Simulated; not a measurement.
# Li4Si2Ba2, a composed functional: a self-consistent calculation at fixed positions

Program: an electronic-structure code (development build), plane waves with its own PAW datasets. The cell matches entry 7221325 of the Crystallography Open Database, at 1.038 times its volume per atom.

## Input

Lengths are in Å, energies in eV and positions fractional. Keys for the starting density, mixing and convergence are left out.

```yaml
crystal:
  lattice:
    - [4.79871854, 0.0, 0.0]
    - [0.0, 6.83361818, 0.0]
    - [0.0, 0.0, 6.32742424]
  atoms:
    - { symbol: Li, position: [0.0, 0.25, 0.598] }
    - { symbol: Li, position: [0.0, 0.75, 0.598] }
    - { symbol: Li, position: [0.5, 0.25, 0.402] }
    - { symbol: Li, position: [0.5, 0.75, 0.402] }
    - { symbol: Si, position: [0.0, 0.5, 0.302] }
    - { symbol: Si, position: [0.5, 0.0, 0.698] }
    - { symbol: Ba, position: [0.0, 0.0, 0.098] }
    - { symbol: Ba, position: [0.5, 0.5, 0.902] }
kpoints:
  mp_grid: { grid: [2, 2, 2], shift: [0, 0, 0] }
magnetization:
  spin_polarized: false
scf:
  occupations: { method: fermi_dirac }
hamiltonian:
  pseudopotentials: { kind: paw }
  xc: { exchange: pbe, correlation: pbe, exx: { coeff: 0.423 } }
basis:
  ecutwfc: 420
```

## Result

The hybrid ran on the mesh above. Its free energy and density were then corrected to a 4×3×3 mesh, by adding the change that a PBE run showed between the two meshes.

- Free energy: -14007.0039 eV per cell, -1750.8755 eV per atom (its zero depends on the PAW datasets)
- Valence electrons: 40
- k-points at the start of the run: 8
- Spin: not polarised

Electrons near each atom are the smooth valence density's integral over a sphere (radii in Å: Li 1.40, Si 1.40, Ba 1.40). The spheres may overlap, only waves up to 11 Å⁻¹ are summed, and the values aren't ionic charges.

| Atom | Electrons |
|---|---|
| Li 1 | 2.65 |
| Li 2 | 2.65 |
| Li 3 | 2.65 |
| Li 4 | 2.65 |
| Si 5 | 3.06 |
| Si 6 | 3.06 |
| Ba 7 | 7.33 |
| Ba 8 | 7.33 |

Long-wave Fourier components of the smooth valence density, as the integral over the cell of the density times exp(-iG·r), in electrons:

| h k l | d, Å | Re | Im |
|---|---|---|---|
| 0 0 1 | 6.327 | 1.63 | 0.00 |
| 0 1 1 | 4.643 | 0.00 | -1.89 |
| 0 1 -1 | 4.643 | 0.00 | 1.89 |
| 1 1 0 | 3.927 | 6.02 | 0.00 |
| 1 -1 0 | 3.927 | 6.02 | 0.00 |
| 1 0 1 | 3.824 | 0.00 | -4.65 |
| 1 0 -1 | 3.824 | 0.00 | 4.65 |
| 0 2 0 | 3.417 | 3.63 | 0.00 |
| 1 1 1 | 3.337 | 7.53 | 0.00 |
| 1 1 -1 | 3.337 | 7.53 | 0.00 |
| 1 -1 1 | 3.337 | 7.53 | 0.00 |
| 1 -1 -1 | 3.337 | 7.53 | 0.00 |
| 0 0 2 | 3.164 | 3.20 | 0.00 |
| 0 2 1 | 3.006 | 11.0 | 0.00 |

This state isn't known to be the ground state.
